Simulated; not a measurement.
# CrYSr2O6, PBE +U: a self-consistent calculation at fixed positions

Program: an electronic-structure code (development build), plane waves with its own PAW datasets. The cell is a known structure type with other elements put in, at an estimated volume. It was generated, and needn't be a real material.

## Input

Lengths are in Å, energies in eV and positions fractional. Keys for the starting density, mixing and convergence are left out.

```yaml
crystal:
  lattice:
    - [0.0, 4.06599444, 4.06599444]
    - [4.06599444, 0.0, 4.06599444]
    - [4.06599444, 4.06599444, 0.0]
  symmetry: { detect: false, time_reversal: true }
  atoms:
    - { symbol: Cr, position: [0.0, 0.0, 0.0], spin: 3.0 }
    - { symbol: "Y", position: [0.5, 0.5, 0.5] }
    - { symbol: Sr, position: [0.25, 0.25, 0.25] }
    - { symbol: Sr, position: [0.75, 0.75, 0.75] }
    - { symbol: O, position: [0.774225658, 0.225774342, 0.225774342] }
    - { symbol: O, position: [0.225774342, 0.774225658, 0.774225658] }
    - { symbol: O, position: [0.225774342, 0.774225658, 0.225774342] }
    - { symbol: O, position: [0.774225658, 0.225774342, 0.774225658] }
    - { symbol: O, position: [0.225774342, 0.225774342, 0.774225658] }
    - { symbol: O, position: [0.774225658, 0.774225658, 0.225774342] }
kpoints:
  mp_grid: { grid: [4, 4, 4], shift: [0.0, 0.0, 0.0] }
magnetization:
  spin_polarized: true
scf:
  occupations: { method: gaussian, width: 0.0151 }
hamiltonian:
  pseudopotentials: { kind: paw }
  xc: pbe
  hubbard:
    sites: [{ species: Cr, l: d, u_eff: 6.95 }]
    projectors: all-electron-ortho-atomic
basis:
  ecutwfc: 420
```

## Result

- Free energy: -17723.8868 eV per cell, -1772.3887 eV per atom (its zero depends on the PAW datasets)
- Energy extrapolated to zero smearing: -17723.8862 eV per cell
- Valence electrons: 81
- k-points at the start of the run: 36
- Spin: collinear
- Total spin moment of the cell: about 1.0 μB

Electrons near each atom are the smooth valence density's integral over a sphere (radii in Å: Cr 1.40, Y 1.40, Sr 1.40, O 0.95). The spheres may overlap, only waves up to 11 Å⁻¹ are summed, and the values aren't ionic charges. The spin moments are the program's own, from other spheres that don't overlap.

| Atom | Electrons | Spin moment, μB |
|---|---|---|
| Cr 1 | 15.50 | 1.64 |
| Y 2 | 9.22 | 0.01 |
| Sr 3 | 7.99 | 0.01 |
| Sr 4 | 7.99 | 0.01 |
| O 5 | 5.70 | -0.17 |
| O 6 | 5.70 | -0.17 |
| O 7 | 5.70 | -0.17 |
| O 8 | 5.70 | -0.17 |
| O 9 | 5.70 | -0.17 |
| O 10 | 5.70 | -0.17 |

Eigenvalues of the Hubbard occupation matrices (spin up; spin down):

- Cr 1 3d: 0.30 0.44 0.44 0.95 0.95; 0.12 0.12 0.16 0.34 0.34

Long-wave Fourier components of the smooth valence density, as its integral over the cell times exp(-iG·r), in electrons:

| h k l | d, Å | Re | Im |
|---|---|---|---|
| 0 1 0 | 4.695 | 8.57 | 0.00 |
| 1 0 0 | 4.695 | 8.57 | 0.00 |
| 1 1 1 | 4.695 | 8.59 | 0.00 |
| 0 0 1 | 4.695 | 8.57 | 0.00 |
| 0 1 1 | 4.066 | 16.3 | 0.00 |
| 1 0 1 | 4.066 | 16.3 | 0.00 |
| 1 1 0 | 4.066 | 16.3 | 0.00 |
| 1 1 2 | 2.875 | 14.7 | 0.00 |
| 1 2 1 | 2.875 | 14.7 | 0.00 |
| 1 -1 0 | 2.875 | 14.7 | 0.00 |
| 2 1 1 | 2.875 | 14.7 | 0.00 |
| 0 1 -1 | 2.875 | 14.7 | 0.00 |
| 1 0 -1 | 2.875 | 14.7 | 0.00 |
| 0 1 2 | 2.452 | 2.73 | 0.00 |

This state isn't known to be the ground state.
